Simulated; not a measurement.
# RbWB3, PBEsol: a self-consistent calculation at fixed positions

Program: an electronic-structure code (development build), plane waves with its own PAW datasets. The cell is a known structure type with other elements put in, at an estimated volume. It was generated, and needn't be a real material.

## Input

Lengths are in Å, energies in eV and positions fractional. Keys for the starting density, mixing and convergence are left out.

```yaml
crystal:
  lattice:
    - [4.21664515, 0.0, 0.0]
    - [0.0, 4.21664515, 0.0]
    - [0.0, 0.0, 4.21664515]
  atoms:
    - { symbol: Rb, position: [0.0, 0.0, 0.0] }
    - { symbol: W, position: [0.5, 0.5, 0.5] }
    - { symbol: B, position: [0.5, 0.5, 0.0] }
    - { symbol: B, position: [0.0, 0.5, 0.5] }
    - { symbol: B, position: [0.5, 0.0, 0.5] }
kpoints:
  mp_grid: { grid: [4, 4, 4], shift: [0.5, 0.5, 0.5] }
magnetization:
  spin_polarized: false
scf:
  occupations: { method: fermi_dirac, width: 0.0437 }
  lower_state_search: "off"
hamiltonian:
  pseudopotentials: { kind: paw }
  xc: pbesol
basis:
  ecutwfc: 420
```

## Result

- Free energy: -13925.9027 eV per cell, -2785.1805 eV per atom (its zero depends on the PAW datasets)
- Energy extrapolated to zero smearing: -13925.8948 eV per cell
- Valence electrons: 32
- k-points at the start of the run: 4
- Spin: not polarised

Electrons near each atom are the smooth valence density's integral over a sphere (radii in Å: Rb 1.40, W 1.40, B 1.15). The spheres may overlap, only waves up to 11 Å⁻¹ are summed, and the values aren't ionic charges.

| Atom | Electrons |
|---|---|
| Rb 1 | 7.63 |
| W 2 | 13.20 |
| B 3 | 2.67 |
| B 4 | 2.67 |
| B 5 | 2.67 |

Long-wave Fourier components of the smooth valence density, as its integral over the cell times exp(-iG·r), in electrons:

| h k l | d, Å | Re | Im |
|---|---|---|---|
| 0 0 1 | 4.217 | -6.03 | 0.00 |
| 0 1 0 | 4.217 | -6.03 | 0.00 |
| 1 0 0 | 4.217 | -6.03 | 0.00 |
| 0 1 1 | 2.982 | 10.2 | 0.00 |
| 0 1 -1 | 2.982 | 10.2 | 0.00 |
| 1 0 1 | 2.982 | 10.2 | 0.00 |
| 1 0 -1 | 2.982 | 10.2 | 0.00 |
| 1 1 0 | 2.982 | 10.2 | 0.00 |
| 1 -1 0 | 2.982 | 10.2 | 0.00 |
| 1 1 1 | 2.434 | -0.06 | 0.00 |
| 1 1 -1 | 2.434 | -0.06 | 0.00 |
| 1 -1 1 | 2.434 | -0.06 | 0.00 |
| 1 -1 -1 | 2.434 | -0.06 | 0.00 |
| 0 0 2 | 2.108 | 8.00 | 0.00 |

This state isn't known to be the ground state.
